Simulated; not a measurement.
# H2O2ZrGa2, r2SCAN: a self-consistent calculation at fixed positions

Program: an electronic-structure code (development build), plane waves with its own PAW datasets. The cell is a known structure type with other elements put in, at an estimated volume. It was generated, and needn't be a real material.

## Input

Lengths are in Å, energies in eV and positions fractional. Keys for the starting density, mixing and convergence are left out.

```yaml
crystal:
  lattice:
    - [1.499447, 2.597117, 0.0]
    - [-1.499447, 2.597117, 0.0]
    - [0.0, 0.0, 31.824642]
  atoms:
    - { symbol: H, position: [0.66667, 0.66666, 0.38513] }
    - { symbol: O, position: [0.66667, 0.66666, 0.41812] }
    - { symbol: Zr, position: [0.0, 0.0, 0.45845] }
    - { symbol: O, position: [0.33333, 0.33334, 0.49822] }
    - { symbol: H, position: [0.33333, 0.33334, 0.53131] }
    - { symbol: Ga, position: [0.0, 0.0, 0.61768] }
    - { symbol: Ga, position: [0.33333, 0.33334, 0.61769] }
kpoints:
  mp_grid: { grid: [7, 7, 1], shift: [0.0, 0.0, 0.0] }
magnetization:
  spin_polarized: false
scf:
  occupations: { method: cold, width: 0.0827 }
  lower_state_search: "off"
hamiltonian:
  pseudopotentials: { kind: paw }
  xc: r2scan
basis:
  ecutwfc: 500
```

## Result

- Free energy: -12931.7338 eV per cell, -1847.3905 eV per atom (its zero depends on the PAW datasets)
- Energy extrapolated to zero smearing: -12931.7332 eV per cell
- Valence electrons: 52
- k-points at the start of the run: 8
- Spin: not polarised

Electrons near each atom are the smooth valence density's integral over a sphere (radii in Å: H 0.66, O 0.95, Zr 1.40, Ga 1.40). The spheres may overlap, only waves up to 11 Å⁻¹ are summed, and the values aren't ionic charges.

| Atom | Electrons |
|---|---|
| H 1 | 0.86 |
| O 2 | 5.93 |
| Zr 3 | 10.67 |
| O 4 | 5.93 |
| H 5 | 0.84 |
| Ga 6 | 15.57 |
| Ga 7 | 15.58 |

Long-wave Fourier components of the smooth valence density, as its integral over the cell times exp(-iG·r), in electrons:

| h k l | d, Å | Re | Im |
|---|---|---|---|
| 0 0 1 | 31.825 | -43.5 | 10.9 |
| 0 0 2 | 15.912 | 22.4 | -13.9 |
| 0 0 3 | 10.608 | 0.92 | 5.80 |
| 0 0 4 | 7.956 | -15.8 | 9.70 |
| 0 0 5 | 6.365 | 16.9 | -24.4 |
| 0 0 6 | 5.304 | -6.20 | 30.4 |
| 0 0 7 | 4.546 | -8.45 | -24.5 |
| 0 0 8 | 3.978 | 18.4 | 9.53 |
| 0 0 9 | 3.536 | -18.5 | 7.00 |
| 0 0 10 | 3.183 | 9.64 | -17.4 |
| 0 0 11 | 2.893 | 2.79 | 17.6 |
| 0 0 12 | 2.652 | -12.0 | -8.72 |
| 0 1 0 | 2.597 | 4.65 | -7.20 |
| 1 0 0 | 2.597 | 4.65 | -7.20 |

This state isn't known to be the ground state.
